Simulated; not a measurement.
# Ga2, r2SCAN: a self-consistent calculation at fixed positions

Program: an electronic-structure code (development build), plane waves with its own PAW datasets. The cell is a known structure type with other elements put in, at an estimated volume. It was generated, and needn't be a real material.

## Input

Lengths are in Å, energies in eV and positions fractional. Keys for the starting density, mixing and convergence are left out.

```yaml
crystal:
  lattice:
    - [2.659958, 0.0, 0.0]
    - [-1.329979, 2.303592, 0.0]
    - [0.0, 0.0, 4.292666]
  atoms:
    - { symbol: Ga, position: [0.3333, 0.6667, 0.25] }
    - { symbol: Ga, position: [0.6666, 0.3333, 0.75] }
kpoints:
  mp_grid: { grid: [8, 8, 4], shift: [0.0, 0.0, 0.5] }
magnetization:
  spin_polarized: false
scf:
  occupations: { method: fermi_dirac }
  lower_state_search: "off"
hamiltonian:
  pseudopotentials: { kind: paw }
  xc: r2scan
basis:
  ecutwfc: 500
```

## Result

- Free energy: -7579.4027 eV per cell, -3789.7013 eV per atom (its zero depends on the PAW datasets)
- Energy extrapolated to zero smearing: -7579.3924 eV per cell
- Valence electrons: 26
- k-points at the start of the run: 42
- Spin: not polarised

Electrons near each atom are the smooth valence density's integral over a sphere (radii in Å: Ga 1.40). The spheres may overlap, only waves up to 11 Å⁻¹ are summed, and the values aren't ionic charges.

| Atom | Electrons |
|---|---|
| Ga 1 | 12.51 |
| Ga 2 | 12.51 |

Long-wave Fourier components of the smooth valence density, as its integral over the cell times exp(-iG·r), in electrons:

| h k l | d, Å | Re | Im |
|---|---|---|---|
| 0 1 0 | 2.304 | -7.70 | 0.00 |
| 1 0 0 | 2.304 | -7.70 | 0.00 |
| 1 -1 0 | 2.304 | -7.70 | 0.00 |
| 0 0 2 | 2.146 | -14.6 | 0.00 |
| 0 1 1 | 2.030 | 12.1 | 0.00 |
| 0 1 -1 | 2.030 | -12.1 | 0.00 |
| 1 0 1 | 2.030 | -12.1 | 0.00 |
| 1 0 -1 | 2.030 | 12.1 | 0.00 |
| 1 -1 1 | 2.030 | 12.1 | 0.00 |
| 1 -1 -1 | 2.030 | -12.1 | 0.00 |
| 0 1 2 | 1.570 | 5.61 | 0.00 |
| 0 1 -2 | 1.570 | 5.61 | 0.00 |
| 1 0 2 | 1.570 | 5.61 | 0.00 |
| 1 0 -2 | 1.570 | 5.61 | 0.00 |

This state isn't known to be the ground state.
